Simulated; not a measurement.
# Sr2F2Bi2S4, r2SCAN: a self-consistent calculation at fixed positions

Program: an electronic-structure code (development build), plane waves with its own PAW datasets. The cell is strained, with displaced atoms. It was generated, and needn't be a real material.

## Input

Lengths are in Å, energies in eV and positions fractional. Keys for the starting density, mixing and convergence are left out.

```yaml
crystal:
  lattice:
    - [4.16158, 0.014905, 0.013275]
    - [0.014905, 4.114381, 0.010106]
    - [0.044956, 0.034224, 14.15745]
  atoms:
    - { symbol: Sr, position: [0.240799, 0.269721, 0.108184] }
    - { symbol: Sr, position: [0.757988, 0.70488, 0.904554] }
    - { symbol: F, position: [0.740518, 0.257747, 0.001569] }
    - { symbol: F, position: [0.259155, 0.709101, 0.999538] }
    - { symbol: Bi, position: [0.261875, 0.303019, 0.62317] }
    - { symbol: Bi, position: [0.836422, 0.764624, 0.371196] }
    - { symbol: S, position: [0.272509, 0.191265, 0.391935] }
    - { symbol: S, position: [0.764408, 0.74939, 0.62688] }
    - { symbol: S, position: [0.255173, 0.278864, 0.80333] }
    - { symbol: S, position: [0.7439, 0.79352, 0.186314] }
kpoints:
  mp_grid: { grid: [4, 5, 2], shift: [0.5, 0.5, 0.5] }
magnetization:
  spin_polarized: false
scf:
  occupations: { method: fermi_dirac }
  lower_state_search: "off"
hamiltonian:
  pseudopotentials: { kind: paw }
  xc: r2scan
basis:
  ecutwfc: 500
```

## Result

- Free energy: -37188.5531 eV per cell, -3718.8553 eV per atom (its zero depends on the PAW datasets)
- Energy extrapolated to zero smearing: -37188.5502 eV per cell
- Valence electrons: 88
- k-points at the start of the run: 20
- Spin: not polarised

Electrons near each atom are the smooth valence density's integral over a sphere (radii in Å: Sr 1.40, F 0.96, Bi 1.40, S 1.32). The spheres may overlap, only waves up to 11 Å⁻¹ are summed, and the values aren't ionic charges.

| Atom | Electrons |
|---|---|
| Sr 1 | 8.00 |
| Sr 2 | 8.03 |
| F 3 | 6.76 |
| F 4 | 6.75 |
| Bi 5 | 12.62 |
| Bi 6 | 12.62 |
| S 7 | 5.27 |
| S 8 | 5.22 |
| S 9 | 5.30 |
| S 10 | 5.30 |

Long-wave Fourier components of the smooth valence density, as the integral over the cell of the density times exp(-iG·r), in electrons:

| h k l | d, Å | Re | Im |
|---|---|---|---|
| 0 0 1 | 14.157 | 4.54 | -0.32 |
| 0 0 2 | 7.079 | 11.1 | -1.15 |
| 0 0 3 | 4.719 | 21.2 | -0.39 |
| 1 0 0 | 4.161 | 4.00 | -1.38 |
| 0 1 0 | 4.114 | -5.06 | 0.33 |
| 1 0 1 | 3.999 | 4.93 | -1.66 |
| 1 0 -1 | 3.986 | -11.2 | 5.70 |
| 0 1 1 | 3.956 | 5.52 | -5.81 |
| 0 1 -1 | 3.946 | -11.7 | 6.03 |
| 1 0 2 | 3.597 | -16.9 | 4.40 |
| 1 0 -2 | 3.578 | 15.5 | -4.84 |
| 0 1 2 | 3.565 | -19.9 | 2.77 |
| 0 1 -2 | 3.550 | 14.7 | -3.63 |
| 0 0 4 | 3.539 | -20.8 | 1.56 |

This state isn't known to be the ground state.
